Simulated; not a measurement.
# Cl2, PBE: a self-consistent calculation at fixed positions

Program: an electronic-structure code (development build), plane waves with its own PAW datasets. The system is an isolated atom, molecule or cluster in a periodic box.

## Input

Lengths are in Å, energies in eV and positions fractional. Keys for the starting density, mixing and convergence are left out.

```yaml
crystal:
  lattice:
    - [9.762382, 0.0, 0.0]
    - [0.0, 8.140833, 0.0]
    - [0.0, 0.0, 9.157326]
  atoms:
    - { symbol: Cl, position: [0.233078, 0.060609, 0.696274] }
    - { symbol: Cl, position: [0.110301, 0.755061, 0.715381] }
kpoints:
  mp_grid: { grid: [1, 1, 1], shift: [0.0, 0.0, 0.0] }
magnetization:
  spin_polarized: false
scf:
  occupations: { method: fermi_dirac }
  lower_state_search: "off"
hamiltonian:
  pseudopotentials: { kind: paw }
  xc: pbe
basis:
  ecutwfc: 420
```

## Result

- Free energy: -2157.0683 eV per cell, -1078.5342 eV per atom (its zero depends on the PAW datasets)
- Energy extrapolated to zero smearing: -2156.9807 eV per cell
- Valence electrons: 14
- k-points at the start of the run: 1
- Spin: not polarised

Electrons near each atom are the smooth valence density's integral over a sphere (radii in Å: Cl 1.28). The spheres may overlap, only waves up to 11 Å⁻¹ are summed, and the values aren't ionic charges.

| Atom | Electrons |
|---|---|
| Cl 1 | 5.82 |
| Cl 2 | 5.82 |

Long-wave Fourier components of the smooth valence density, as its integral over the cell times exp(-iG·r), in electrons:

| h k l | d, Å | Re | Im |
|---|---|---|---|
| 1 0 0 | 9.762 | 5.70 | -10.6 |
| 0 0 1 | 9.157 | -3.52 | 12.4 |
| 0 1 0 | 8.141 | 6.14 | 4.02 |
| 1 0 1 | 6.679 | 8.15 | 7.90 |
| 1 0 -1 | 6.679 | -10.6 | -2.30 |
| 1 1 0 | 6.252 | 2.40 | -1.31 |
| 1 -1 0 | 6.252 | -0.86 | -9.84 |
| 0 1 1 | 6.084 | -5.52 | 4.78 |
| 0 1 -1 | 6.084 | 1.84 | -5.90 |
| 1 1 1 | 5.163 | 0.69 | 3.07 |
| 1 1 -1 | 5.163 | -1.32 | -1.34 |
| 1 -1 1 | 5.163 | 8.58 | 1.65 |
| 1 -1 -1 | 5.163 | -8.80 | 3.36 |
| 2 0 0 | 4.881 | -4.19 | -6.30 |

This state isn't known to be the ground state.
